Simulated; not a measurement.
# Cu2Eu3Zn2Sn4, PBE: a self-consistent calculation at fixed positions

Program: an electronic-structure code (development build), plane waves with its own PAW datasets. The cell is a known structure type with other elements put in, then strained and with its atoms displaced. It was generated, and needn't be a real material.

## Input

Lengths are in Å, energies in eV and positions fractional. Keys for the starting density, mixing and convergence are left out.

```yaml
crystal:
  lattice:
    - [4.397873, 0.015942, 0.027843]
    - [-2.18513, 3.725362, -0.004547]
    - [0.102044, 0.039673, 15.976797]
  atoms:
    - { symbol: Cu, position: [0.326948, 0.664594, 0.140688] }
    - { symbol: Cu, position: [0.691285, 0.355183, 0.863777] }
    - { symbol: Eu, position: [0.999702, 0.00232, 0.001558] }
    - { symbol: Zn, position: [0.337125, 0.69948, 0.561429] }
    - { symbol: Zn, position: [0.658648, 0.319183, 0.44056] }
    - { symbol: Eu, position: [0.988596, 0.981482, 0.269607] }
    - { symbol: Eu, position: [0.007533, 0.992737, 0.724326] }
    - { symbol: Sn, position: [0.338088, 0.671253, 0.862279] }
    - { symbol: Sn, position: [0.664724, 0.327355, 0.131019] }
    - { symbol: Sn, position: [0.335906, 0.646086, 0.394672] }
    - { symbol: Sn, position: [0.666324, 0.335549, 0.607053] }
kpoints:
  mp_grid: { grid: [5, 5, 2], shift: [0.0, 0.5, 0.5] }
magnetization:
  spin_polarized: false
scf:
  occupations: { method: fermi_dirac }
  lower_state_search: "off"
hamiltonian:
  pseudopotentials: { kind: paw }
  xc: pbe
basis:
  ecutwfc: 420
```

## Result

- Free energy: -70268.5532 eV per cell, -6388.0503 eV per atom (its zero depends on the PAW datasets)
- Energy extrapolated to zero smearing: -70267.2272 eV per cell
- Valence electrons: 169
- k-points at the start of the run: 25
- Spin: not polarised

Electrons near each atom are the smooth valence density's integral over a sphere (radii in Å: Cu 1.40, Eu 1.40, Zn 1.40, Sn 1.40). The spheres may overlap, only waves up to 11 Å⁻¹ are summed, and the values aren't ionic charges.

| Atom | Electrons |
|---|---|
| Cu 1 | 18.65 |
| Cu 2 | 18.63 |
| Eu 3 | 14.67 |
| Zn 4 | 11.37 |
| Zn 5 | 11.35 |
| Eu 6 | 14.72 |
| Eu 7 | 14.72 |
| Sn 8 | 12.51 |
| Sn 9 | 12.54 |
| Sn 10 | 12.47 |
| Sn 11 | 12.50 |

Long-wave Fourier components of the smooth valence density, as its integral over the cell times exp(-iG·r), in electrons:

| h k l | d, Å | Re | Im |
|---|---|---|---|
| 0 0 1 | 15.976 | 10.8 | 0.05 |
| 0 0 2 | 7.988 | -0.87 | -1.65 |
| 0 0 3 | 5.325 | -22.9 | 0.31 |
| 0 0 4 | 3.994 | -35.2 | 1.50 |
| 1 0 0 | 3.801 | -8.82 | 1.10 |
| 1 -1 0 | 3.777 | -11.6 | -1.62 |
| 0 1 0 | 3.733 | -10.6 | 2.53 |
| 1 0 1 | 3.709 | -2.78 | 2.25 |
| 1 0 -1 | 3.687 | 22.6 | 0.18 |
| 1 -1 1 | 3.683 | 21.6 | -0.93 |
| 1 -1 -1 | 3.669 | -6.40 | 1.32 |
| 0 1 1 | 3.639 | 16.7 | -0.69 |
| 0 1 -1 | 3.631 | -6.15 | 0.35 |
| 1 0 2 | 3.450 | -23.3 | 1.26 |

This state isn't known to be the ground state.
